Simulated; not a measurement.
# I6PdRb2, PBE: a self-consistent calculation at fixed positions

Program: an electronic-structure code (development build), plane waves with its own PAW datasets. The cell is strained, with displaced atoms. It was generated, and needn't be a real material.

## Input

Lengths are in Å, energies in eV and positions fractional. Keys for the starting density, mixing and convergence are left out.

```yaml
crystal:
  lattice:
    - [-0.069052, 5.430447, 5.561012]
    - [5.561568, -0.105538, 5.597498]
    - [5.606043, 5.511408, -0.150012]
  atoms:
    - { symbol: I, position: [0.768814, 0.217318, 0.253182] }
    - { symbol: I, position: [0.252547, 0.754972, 0.208881] }
    - { symbol: I, position: [0.252314, 0.788894, 0.739537] }
    - { symbol: I, position: [0.764796, 0.304959, 0.70544] }
    - { symbol: I, position: [0.218641, 0.260111, 0.775838] }
    - { symbol: I, position: [0.778133, 0.716225, 0.275483] }
    - { symbol: Pd, position: [0.04195, 0.97365, 0.03506] }
    - { symbol: Rb, position: [0.242257, 0.259655, 0.224932] }
    - { symbol: Rb, position: [0.756292, 0.753978, 0.721027] }
kpoints:
  mp_grid: { grid: [3, 3, 3], shift: [0.5, 0.5, 0.5] }
magnetization:
  spin_polarized: false
scf:
  occupations: { method: fermi_dirac }
  lower_state_search: "off"
hamiltonian:
  pseudopotentials: { kind: paw }
  xc: pbe
basis:
  ecutwfc: 420
```

## Result

- Free energy: -58588.8882 eV per cell, -6509.8765 eV per atom (its zero depends on the PAW datasets)
- Energy extrapolated to zero smearing: -58588.8125 eV per cell
- Valence electrons: 138
- k-points at the start of the run: 14
- Spin: not polarised

Electrons near each atom are the smooth valence density's integral over a sphere (radii in Å: I 1.40, Pd 1.40, Rb 1.40). The spheres may overlap, only waves up to 11 Å⁻¹ are summed, and the values aren't ionic charges.

| Atom | Electrons |
|---|---|
| I 1 | 15.10 |
| I 2 | 15.46 |
| I 3 | 15.07 |
| I 4 | 15.04 |
| I 5 | 15.07 |
| I 6 | 15.04 |
| Pd 7 | 17.66 |
| Rb 8 | 7.44 |
| Rb 9 | 7.44 |

Long-wave Fourier components of the smooth valence density, as its integral over the cell times exp(-iG·r), in electrons:

| h k l | d, Å | Re | Im |
|---|---|---|---|
| 0 0 1 | 6.569 | 14.1 | -3.60 |
| 0 1 0 | 6.502 | 13.6 | 3.05 |
| 1 0 0 | 6.443 | 24.5 | -4.24 |
| 1 1 1 | 6.339 | 25.8 | -5.20 |
| 1 1 0 | 5.651 | 28.8 | -12.7 |
| 0 1 1 | 5.617 | 30.4 | -2.88 |
| 1 0 1 | 5.521 | 28.6 | -21.2 |
| 1 0 -1 | 4.025 | -0.63 | -12.3 |
| 0 1 -1 | 4.017 | 1.47 | 7.01 |
| 1 -1 0 | 3.947 | -1.36 | -8.87 |
| 1 2 1 | 3.944 | -0.27 | -2.87 |
| 1 1 2 | 3.928 | -1.76 | -15.6 |
| 2 1 1 | 3.885 | -1.40 | -6.89 |
| 1 1 -1 | 3.448 | 3.11 | 3.92 |

This state isn't known to be the ground state.
